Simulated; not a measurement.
# B, r2SCAN: a self-consistent calculation at fixed positions

Program: an electronic-structure code (development build), plane waves with its own PAW datasets. The system is an isolated atom, molecule or cluster in a periodic box.

## Input

Lengths are in Å, energies in eV and positions fractional. Keys for the starting density, mixing and convergence are left out.

```yaml
crystal:
  lattice:
    - [9.169617, 0.0, 0.0]
    - [0.0, 11.728859, 0.0]
    - [0.0, 0.0, 10.665411]
  atoms:
    - { symbol: B, position: [0.868194, 0.27501, 0.14384] }
kpoints:
  mp_grid: { grid: [1, 1, 1], shift: [0.0, 0.0, 0.0] }
magnetization:
  spin_polarized: false
scf:
  occupations: { method: fermi_dirac }
  lower_state_search: "off"
hamiltonian:
  pseudopotentials: { kind: paw }
  xc: r2scan
basis:
  ecutwfc: 500
```

## Result

- Free energy: -149.7972 eV per cell, -149.7972 eV per atom (its zero depends on the PAW datasets)
- Energy extrapolated to zero smearing: -149.6621 eV per cell
- Valence electrons: 3
- k-points at the start of the run: 1
- Spin: not polarised

Electrons near each atom are the smooth valence density's integral over a sphere (radii in Å: B 1.15). The spheres may overlap, only waves up to 11 Å⁻¹ are summed, and the values aren't ionic charges.

| Atom | Electrons |
|---|---|
| B 1 | 1.86 |

Long-wave Fourier components of the smooth valence density, as its integral over the cell times exp(-iG·r), in electrons:

| h k l | d, Å | Re | Im |
|---|---|---|---|
| 0 1 0 | 11.729 | -0.44 | -2.76 |
| 0 0 1 | 10.665 | 1.70 | -2.16 |
| 1 0 0 | 9.170 | 1.81 | 1.97 |
| 0 1 1 | 7.891 | -2.24 | -1.25 |
| 0 1 -1 | 7.891 | 1.75 | -1.89 |
| 1 1 0 | 7.224 | 1.55 | -1.96 |
| 1 -1 0 | 7.224 | -2.08 | 1.38 |
| 1 0 1 | 6.953 | 2.46 | -0.19 |
| 1 0 -1 | 6.953 | -0.40 | 2.43 |
| 1 1 1 | 5.981 | -0.53 | -2.24 |
| 1 1 -1 | 5.981 | 2.30 | 0.01 |
| 1 -1 1 | 5.981 | -0.19 | 2.30 |
| 1 -1 -1 | 5.981 | -2.19 | -0.72 |
| 0 2 0 | 5.864 | -2.17 | 0.70 |

This state isn't known to be the ground state.
